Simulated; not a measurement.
# O3VCu, PBE: a self-consistent calculation at fixed positions

Program: an electronic-structure code (development build), plane waves with its own PAW datasets. The cell matches entry 1526340 of the Crystallography Open Database, at 1.001 times its volume per atom.

## Input

Lengths are in Å, energies in eV and positions fractional. Keys for the starting density, mixing and convergence are left out.

```yaml
crystal:
  lattice:
    - [4.966247, 0.0, 0.0]
    - [2.374928, 4.85427, 0.0]
    - [-2.407059, 1.147071, 4.131281]
  atoms:
    - { symbol: O, position: [0.3546, 0.2248, 0.9717] }
    - { symbol: V, position: [0.2087, 0.9368, 0.852] }
    - { symbol: O, position: [0.0112, 0.7636, 0.5628] }
    - { symbol: O, position: [0.2734, 0.7679, 0.2073] }
    - { symbol: Cu, position: [0.2214, 0.429, 0.3612] }
kpoints:
  mp_grid: { grid: [5, 4, 4], shift: [0.5, 0.5, 0.5] }
magnetization:
  spin_polarized: false
scf:
  occupations: { method: fermi_dirac, width: 0.1204 }
  lower_state_search: "off"
hamiltonian:
  pseudopotentials: { kind: paw }
  xc: pbe
basis:
  ecutwfc: 420
```

## Result

- Free energy: -11235.4822 eV per cell, -2247.0964 eV per atom (its zero depends on the PAW datasets)
- Energy extrapolated to zero smearing: -11235.4158 eV per cell
- Valence electrons: 50
- k-points at the start of the run: 40
- Spin: not polarised

Electrons near each atom are the smooth valence density's integral over a sphere (radii in Å: O 0.95, V 1.40, Cu 1.40). The spheres may overlap, only waves up to 11 Å⁻¹ are summed, and the values aren't ionic charges.

| Atom | Electrons |
|---|---|
| O 1 | 5.42 |
| V 2 | 12.75 |
| O 3 | 5.52 |
| O 4 | 5.53 |
| Cu 5 | 17.95 |

Long-wave Fourier components of the smooth valence density, as the integral over the cell of the density times exp(-iG·r), in electrons:

| h k l | d, Å | Re | Im |
|---|---|---|---|
| 0 1 0 | 4.677 | -3.65 | 2.21 |
| 0 0 1 | 4.131 | -2.83 | -6.73 |
| 1 0 -1 | 4.092 | 0.21 | -2.58 |
| 1 1 0 | 4.091 | -2.31 | 11.8 |
| 1 0 0 | 3.748 | 6.45 | -33.8 |
| 1 1 -1 | 3.627 | -6.36 | -21.2 |
| 0 1 1 | 3.613 | 10.3 | 15.4 |
| 0 1 -1 | 2.752 | 16.7 | -16.2 |
| 1 -1 -1 | 2.723 | -20.1 | -13.2 |
| 1 2 0 | 2.675 | 17.4 | -1.54 |
| 1 1 1 | 2.495 | 14.7 | -6.74 |
| 2 1 -1 | 2.482 | -13.2 | -4.30 |
| 1 0 -2 | 2.458 | -18.2 | 3.51 |
| 1 -1 0 | 2.397 | 1.32 | -0.74 |

This state isn't known to be the ground state.
